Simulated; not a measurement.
# Sr2Er2O4, PBEsol: a self-consistent calculation at fixed positions

Program: an electronic-structure code (development build), plane waves with its own PAW datasets. The cell is a known structure type with other elements put in, at an estimated volume. It was generated, and needn't be a real material.

## Input

Lengths are in Å, energies in eV and positions fractional. Keys for the starting density, mixing and convergence are left out.

```yaml
crystal:
  lattice:
    - [0.0, 4.936767, 0.0]
    - [4.936767, 0.0, 0.0]
    - [2.468384, 2.468384, -5.69627]
  atoms:
    - { symbol: Sr, position: [0.5, 0.5, 0.0] }
    - { symbol: Sr, position: [0.25, 0.75, 0.5] }
    - { symbol: Er, position: [0.0, 0.0, 0.0] }
    - { symbol: Er, position: [0.75, 0.25, 0.5] }
    - { symbol: O, position: [0.2234, 0.2234, 0.5532] }
    - { symbol: O, position: [0.9734, 0.4734, 0.0532] }
    - { symbol: O, position: [0.5266, 0.0266, 0.9468] }
    - { symbol: O, position: [0.7766, 0.7766, 0.4468] }
kpoints:
  mp_grid: { grid: [4, 4, 3], shift: [0.0, 0.0, 0.0] }
magnetization:
  spin_polarized: false
scf:
  occupations: { method: gaussian, width: 0.0583 }
  lower_state_search: "off"
hamiltonian:
  pseudopotentials: { kind: paw }
  xc: pbesol
basis:
  ecutwfc: 420
```

## Result

- Free energy: -33183.8365 eV per cell, -4147.9796 eV per atom (its zero depends on the PAW datasets)
- Energy extrapolated to zero smearing: -33183.7597 eV per cell
- Valence electrons: 88
- k-points at the start of the run: 17
- Spin: not polarised

Electrons near each atom are the smooth valence density's integral over a sphere (radii in Å: Sr 1.40, Er 1.40, O 0.95). The spheres may overlap, only waves up to 11 Å⁻¹ are summed, and the values aren't ionic charges.

| Atom | Electrons |
|---|---|
| Sr 1 | 8.16 |
| Sr 2 | 8.16 |
| Er 3 | 20.03 |
| Er 4 | 20.03 |
| O 5 | 5.58 |
| O 6 | 5.58 |
| O 7 | 5.58 |
| O 8 | 5.58 |

Long-wave Fourier components of the smooth valence density, as its integral over the cell times exp(-iG·r), in electrons:

| h k l | d, Å | Re | Im |
|---|---|---|---|
| 0 1 0 | 4.530 | 12.9 | -12.9 |
| 1 0 0 | 4.530 | 12.9 | 12.9 |
| 0 1 1 | 4.530 | 12.9 | 12.9 |
| 1 0 1 | 4.530 | 12.9 | -12.9 |
| 0 1 -1 | 3.010 | 5.54 | 5.54 |
| 1 0 -1 | 3.010 | 5.54 | -5.54 |
| 0 1 2 | 3.010 | 5.54 | -5.54 |
| 1 0 2 | 3.010 | 5.54 | 5.54 |
| 1 1 0 | 2.976 | 21.3 | 0.00 |
| 1 1 2 | 2.976 | 21.3 | 0.00 |
| 1 -1 1 | 2.976 | 21.3 | 0.00 |
| 1 -1 -1 | 2.976 | 21.3 | 0.00 |
| 0 0 2 | 2.848 | 51.1 | 0.00 |
| 0 2 1 | 2.468 | 48.0 | 0.00 |

This state isn't known to be the ground state.
